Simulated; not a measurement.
# Li2O8P2Cd2, r2SCAN: a self-consistent calculation at fixed positions

Program: an electronic-structure code (development build), plane waves with its own PAW datasets. The cell is a known structure type with other elements put in, then strained and with its atoms displaced. It was generated, and needn't be a real material.

## Input

Lengths are in Å, energies in eV and positions fractional. Keys for the starting density, mixing and convergence are left out.

```yaml
crystal:
  lattice:
    - [2.8275, 4.289051, 0.0]
    - [2.82758, -4.289104, 3.9e-05]
    - [-4.5e-05, 3.0e-05, -6.463651]
  atoms:
    - { symbol: Li, position: [0.685641, 0.327152, 0.758083] }
    - { symbol: Li, position: [0.325624, 0.673998, 0.239143] }
    - { symbol: O, position: [0.248753, 0.761832, 0.945666] }
    - { symbol: O, position: [0.757327, 0.2598, 0.457973] }
    - { symbol: O, position: [0.744936, 0.249627, 0.045554] }
    - { symbol: O, position: [0.250016, 0.749073, 0.548569] }
    - { symbol: P, position: [0.346065, 0.640149, 0.745935] }
    - { symbol: P, position: [0.658239, 0.345104, 0.254089] }
    - { symbol: O, position: [0.697656, 0.767464, 0.750385] }
    - { symbol: O, position: [0.303745, 0.232418, 0.24342] }
    - { symbol: O, position: [0.776822, 0.71639, 0.248544] }
    - { symbol: O, position: [0.22653, 0.309388, 0.757599] }
    - { symbol: Cd, position: [0.005248, 0.998896, 0.007029] }
    - { symbol: Cd, position: [0.996519, 0.999184, 0.504064] }
kpoints:
  mp_grid: { grid: [4, 4, 3], shift: [0.0, 0.0, 0.5] }
magnetization:
  spin_polarized: false
scf:
  occupations: { method: fermi_dirac }
  lower_state_search: "off"
hamiltonian:
  pseudopotentials: { kind: paw }
  xc: r2scan
basis:
  ecutwfc: 500
```

## Result

- Free energy: -23022.3605 eV per cell, -1644.4543 eV per atom (its zero depends on the PAW datasets)
- Energy extrapolated to zero smearing: -23022.3605 eV per cell
- Valence electrons: 104
- k-points at the start of the run: 26
- Spin: not polarised

Electrons near each atom are the smooth valence density's integral over a sphere (radii in Å: Li 1.40, O 0.95, P 1.39, Cd 1.40). The spheres may overlap, only waves up to 11 Å⁻¹ are summed, and the values aren't ionic charges.

| Atom | Electrons |
|---|---|
| Li 1 | 2.99 |
| Li 2 | 2.89 |
| O 3 | 5.89 |
| O 4 | 5.92 |
| O 5 | 5.90 |
| O 6 | 5.92 |
| P 7 | 8.73 |
| P 8 | 8.14 |
| O 9 | 5.83 |
| O 10 | 5.82 |
| O 11 | 5.78 |
| O 12 | 5.91 |
| Cd 13 | 18.95 |
| Cd 14 | 18.85 |

Long-wave Fourier components of the smooth valence density, as its integral over the cell times exp(-iG·r), in electrons:

| h k l | d, Å | Re | Im |
|---|---|---|---|
| 0 0 1 | 6.464 | 0.61 | 0.20 |
| 0 1 0 | 4.721 | 25.7 | 0.40 |
| 1 0 0 | 4.721 | 26.3 | -0.12 |
| 1 -1 0 | 4.289 | 25.6 | -0.20 |
| 0 1 -1 | 3.813 | 7.00 | 0.69 |
| 0 1 1 | 3.813 | -5.85 | -1.43 |
| 1 0 -1 | 3.813 | -6.90 | -0.94 |
| 1 0 1 | 3.813 | 6.04 | -1.48 |
| 1 -1 1 | 3.574 | -8.79 | -2.19 |
| 1 -1 -1 | 3.574 | 9.60 | -0.37 |
| 0 0 2 | 3.232 | 17.9 | -1.93 |
| 1 1 0 | 2.828 | 32.2 | 0.20 |
| 0 1 -2 | 2.667 | 29.0 | 1.32 |
| 1 0 -2 | 2.667 | 28.9 | 1.56 |

This state isn't known to be the ground state.
